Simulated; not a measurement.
# K2Fe4S6, a composed functional: a self-consistent calculation at fixed positions

Program: an electronic-structure code (development build), plane waves with its own PAW datasets. The cell matches entry 9000769 of the Crystallography Open Database, at 1.018 times its volume per atom.

## Input

Lengths are in Å, energies in eV and positions fractional. Keys for the starting density, mixing and convergence are left out.

```yaml
crystal:
  lattice:
    - [4.55142104, 5.54228185, 0.0]
    - [4.55142104, -5.54228185, 0.0]
    - [0.0, 0.0, -5.46331477]
  atoms:
    - { symbol: K, position: [0.6699, 0.3301, 0.75] }
    - { symbol: K, position: [0.3301, 0.6699, 0.25] }
    - { symbol: Fe, position: [0.8502, 0.8502, 0.0] }
    - { symbol: Fe, position: [0.1498, 0.1498, 0.5] }
    - { symbol: Fe, position: [0.1498, 0.1498, 0.0] }
    - { symbol: Fe, position: [0.8502, 0.8502, 0.5] }
    - { symbol: S, position: [0.1191, 0.8809, 0.75] }
    - { symbol: S, position: [0.8809, 0.1191, 0.25] }
    - { symbol: S, position: [0.6033, 0.8315, 0.75] }
    - { symbol: S, position: [0.3967, 0.1685, 0.25] }
    - { symbol: S, position: [0.8315, 0.6033, 0.25] }
    - { symbol: S, position: [0.1685, 0.3967, 0.75] }
kpoints:
  mp_grid: { grid: [3, 3, 4], shift: [0.0, 0.0, 0.5] }
magnetization:
  spin_polarized: false
scf:
  occupations: { method: fermi_dirac }
  lower_state_search: "off"
hamiltonian:
  pseudopotentials: { kind: paw }
  xc: { exchange: { pbe: 0.61, rpw86: 0.39 }, correlation: pbe }
basis:
  ecutwfc: 420
```

## Result

- Free energy: -26503.7462 eV per cell, -2208.6455 eV per atom (its zero depends on the PAW datasets)
- Energy extrapolated to zero smearing: -26503.5850 eV per cell
- Valence electrons: 118
- k-points at the start of the run: 8
- Spin: not polarised

Electrons near each atom are the smooth valence density's integral over a sphere (radii in Å: K 1.40, Fe 1.40, S 1.32). The spheres may overlap, only waves up to 11 Å⁻¹ are summed, and the values aren't ionic charges.

| Atom | Electrons |
|---|---|
| K 1 | 7.79 |
| K 2 | 7.79 |
| Fe 3 | 15.93 |
| Fe 4 | 15.93 |
| Fe 5 | 15.93 |
| Fe 6 | 15.93 |
| S 7 | 5.38 |
| S 8 | 5.38 |
| S 9 | 5.33 |
| S 10 | 5.33 |
| S 11 | 5.33 |
| S 12 | 5.33 |

Long-wave Fourier components of the smooth valence density, as its integral over the cell times exp(-iG·r), in electrons:

| h k l | d, Å | Re | Im |
|---|---|---|---|
| 0 1 0 | 7.035 | 31.9 | 0.00 |
| 1 0 0 | 7.035 | 31.9 | 0.00 |
| 1 -1 0 | 5.542 | 52.7 | 0.00 |
| 1 1 0 | 4.551 | -10.7 | 0.00 |
| 0 1 1 | 4.315 | 3.71 | 0.00 |
| 0 1 -1 | 4.315 | -3.71 | 0.00 |
| 1 0 1 | 4.315 | -3.71 | 0.00 |
| 1 0 -1 | 4.315 | 3.71 | 0.00 |
| 1 -1 1 | 3.891 | 2.91 | 0.00 |
| 1 -1 -1 | 3.891 | -2.91 | 0.00 |
| 0 2 0 | 3.517 | -22.4 | 0.00 |
| 2 0 0 | 3.517 | -22.4 | 0.00 |
| 1 -2 0 | 3.424 | 37.3 | 0.00 |
| 2 -1 0 | 3.424 | 37.3 | 0.00 |

This state isn't known to be the ground state.
